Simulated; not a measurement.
# In2Br2, PBE with spin-orbit coupling: a self-consistent calculation at fixed positions

Program: an electronic-structure code (development build), plane waves with its own PAW datasets. The cell is a known structure type with other elements put in, then strained and with its atoms displaced. It was generated, and needn't be a real material.

## Input

Lengths are in Å, energies in eV and positions fractional. Keys for the starting density, mixing and convergence are left out.

```yaml
crystal:
  lattice:
    - [4.357799, -0.001735, 0.005622]
    - [2.181229, -5.835563, 0.000117]
    - [-0.005812, -0.002073, -4.492048]
  atoms:
    - { symbol: In, position: [0.377242, 0.20017, 0.689394] }
    - { symbol: In, position: [0.597612, 0.779845, 0.240822] }
    - { symbol: Br, position: [0.148781, 0.732806, 0.735449] }
    - { symbol: Br, position: [0.881372, 0.299909, 0.221345] }
kpoints:
  mp_grid: { grid: [5, 3, 4], shift: [0.5, 0.0, 0.5] }
magnetization:
  noncollinear: true
  spin_orbit: true
scf:
  occupations: { method: fermi_dirac, width: 0.0345 }
hamiltonian:
  pseudopotentials: { kind: paw_fr }
  xc: pbe
basis:
  ecutwfc: 420
```

## Result

- Free energy: -16768.9827 eV per cell, -4192.2457 eV per atom (its zero depends on the PAW datasets)
- Energy extrapolated to zero smearing: -16768.9827 eV per cell
- Valence electrons: 40
- k-points at the start of the run: 30
- Spin: spinor wavefunctions, with every site's spin moment under 0.01 μB

Electrons near each atom are the smooth valence density's integral over a sphere (radii in Å: In 1.40, Br 1.40). The spheres may overlap, only waves up to 11 Å⁻¹ are summed, and the values aren't ionic charges.

| Atom | Electrons |
|---|---|
| In 1 | 11.31 |
| In 2 | 11.33 |
| Br 3 | 6.07 |
| Br 4 | 6.09 |

Long-wave Fourier components of the smooth valence density, as the integral over the cell of the density times exp(-iG·r), in electrons:

| h k l | d, Å | Re | Im |
|---|---|---|---|
| 0 1 0 | 5.835 | 3.15 | 0.58 |
| 0 0 1 | 4.492 | -2.65 | -0.62 |
| 1 1 0 | 4.083 | -9.99 | -3.10 |
| 1 0 0 | 4.081 | -8.62 | -1.67 |
| 0 1 1 | 3.561 | 7.71 | 4.10 |
| 0 1 -1 | 3.558 | -9.85 | 0.96 |
| 1 0 -1 | 3.025 | -11.7 | 2.02 |
| 1 1 -1 | 3.025 | 15.3 | -2.46 |
| 1 1 1 | 3.018 | -10.9 | -2.08 |
| 1 0 1 | 3.017 | 15.4 | 3.52 |
| 0 2 0 | 2.917 | -17.5 | -0.56 |
| 1 2 0 | 2.903 | 0.52 | 2.56 |
| 1 -1 0 | 2.901 | 1.50 | 0.08 |
| 0 2 1 | 2.448 | 8.50 | 2.46 |

This state isn't known to be the ground state.
